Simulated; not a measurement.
# PtF, PBEsol with spin-orbit coupling: a self-consistent calculation at fixed positions

Program: an electronic-structure code (development build), plane waves with its own PAW datasets. The cell is a known structure type with other elements put in, at an estimated volume, with no exact symmetry. It was generated, and needn't be a real material.

## Input

Lengths are in Å, energies in eV and positions fractional. Keys for the starting density, mixing and convergence are left out.

```yaml
crystal:
  lattice:
    - [0.00076594, 2.27226244, 2.26588498]
    - [2.28037717, 0.00412313, 2.26252678]
    - [2.28142945, 2.26995753, 0.00307085]
  atoms:
    - { symbol: Pt, position: [0.047475, 0.95063, 0.007199] }
    - { symbol: F, position: [0.467151, 0.462773, 0.581472] }
kpoints:
  mp_grid: { grid: [7, 7, 7], shift: [0.0, 0.5, 0.0] }
magnetization:
  noncollinear: true
  spin_orbit: true
scf:
  occupations: { method: fermi_dirac }
hamiltonian:
  pseudopotentials: { kind: paw_fr }
  xc: pbesol
basis:
  ecutwfc: 420
```

## Result

- Free energy: -13213.7509 eV per cell, -6606.8755 eV per atom (its zero depends on the PAW datasets)
- Energy extrapolated to zero smearing: -13213.7176 eV per cell
- Valence electrons: 25
- k-points at the start of the run: 172
- Spin: spinor wavefunctions, with every site's spin moment under 0.01 μB

Electrons near each atom are the smooth valence density's integral over a sphere (radii in Å: Pt 1.40, F 0.96). The spheres may overlap, only waves up to 11 Å⁻¹ are summed, and the values aren't ionic charges.

| Atom | Electrons |
|---|---|
| Pt 1 | 16.87 |
| F 2 | 6.72 |

Long-wave Fourier components of the smooth valence density, as its integral over the cell times exp(-iG·r), in electrons:

| h k l | d, Å | Re | Im |
|---|---|---|---|
| 1 1 1 | 2.625 | 4.56 | 0.04 |
| 1 0 0 | 2.624 | 4.22 | -3.76 |
| 0 0 1 | 2.620 | 5.14 | 1.96 |
| 0 1 0 | 2.619 | 4.22 | 1.74 |
| 0 1 1 | 2.280 | 11.9 | 0.89 |
| 1 0 1 | 2.269 | 11.6 | -3.96 |
| 1 1 0 | 2.263 | 11.8 | 1.94 |
| 1 1 2 | 1.609 | 6.56 | -1.95 |
| 1 -1 0 | 1.608 | 6.31 | -2.42 |
| 1 0 -1 | 1.606 | 6.17 | 0.91 |
| 1 2 1 | 1.606 | 6.88 | 1.60 |
| 2 1 1 | 1.605 | 6.76 | -0.93 |
| 0 1 -1 | 1.600 | 5.94 | 3.39 |
| 1 2 2 | 1.374 | 0.35 | 1.35 |

This state isn't known to be the ground state.
